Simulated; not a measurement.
# Si2Er2Al, PBE: a self-consistent calculation at fixed positions

Program: an electronic-structure code (development build), plane waves with its own PAW datasets. The cell matches entry 1526750 of the Crystallography Open Database, at 1.019 times its volume per atom.

## Input

Lengths are in Å, energies in eV and positions fractional. Keys for the starting density, mixing and convergence are left out.

```yaml
crystal:
  lattice:
    - [0.0, 0.0, 4.036255]
    - [4.291351, -2.877505, 2.018127]
    - [4.291351, 2.877505, -2.018127]
  atoms:
    - { symbol: Si, position: [0.79, 0.71, 0.29] }
    - { symbol: Si, position: [0.21, 0.29, 0.71] }
    - { symbol: Er, position: [0.5, 0.71218, 0.71218] }
    - { symbol: Er, position: [0.5, 0.28782, 0.28782] }
    - { symbol: Al, position: [0.0, 0.0, 0.0] }
kpoints:
  mp_grid: { grid: [5, 4, 4], shift: [0.0, 0.0, 0.0] }
magnetization:
  spin_polarized: false
scf:
  occupations: { method: fermi_dirac }
  lower_state_search: "off"
hamiltonian:
  pseudopotentials: { kind: paw }
  xc: pbe
basis:
  ecutwfc: 420
```

## Result

- Free energy: -25984.1887 eV per cell, -5196.8377 eV per atom (its zero depends on the PAW datasets)
- Energy extrapolated to zero smearing: -25983.6361 eV per cell
- Valence electrons: 55
- k-points at the start of the run: 27
- Spin: not polarised

Electrons near each atom are the smooth valence density's integral over a sphere (radii in Å: Si 1.40, Er 1.40, Al 1.40). The spheres may overlap, only waves up to 11 Å⁻¹ are summed, and the values aren't ionic charges.

| Atom | Electrons |
|---|---|
| Si 1 | 3.49 |
| Si 2 | 3.49 |
| Er 3 | 20.06 |
| Er 4 | 20.06 |
| Al 5 | 2.15 |

Long-wave Fourier components of the smooth valence density, as its integral over the cell times exp(-iG·r), in electrons:

| h k l | d, Å | Re | Im |
|---|---|---|---|
| 0 0 1 | 4.780 | -8.20 | 0.00 |
| 0 1 0 | 4.780 | -8.20 | 0.00 |
| 0 1 1 | 4.291 | -25.4 | 0.00 |
| 1 0 -1 | 3.652 | 5.16 | 0.00 |
| 1 1 0 | 3.652 | 5.16 | 0.00 |
| 1 0 0 | 3.304 | -29.4 | 0.00 |
| 1 1 -1 | 3.304 | -29.4 | 0.00 |
| 0 1 -1 | 2.877 | 26.9 | 0.00 |
| 1 0 -2 | 2.618 | 24.0 | 0.00 |
| 1 2 0 | 2.618 | 24.0 | 0.00 |
| 1 1 1 | 2.618 | 24.0 | 0.00 |
| 1 -1 -1 | 2.618 | 24.0 | 0.00 |
| 0 1 2 | 2.562 | 16.8 | 0.00 |
| 0 2 1 | 2.562 | 16.8 | 0.00 |

This state isn't known to be the ground state.
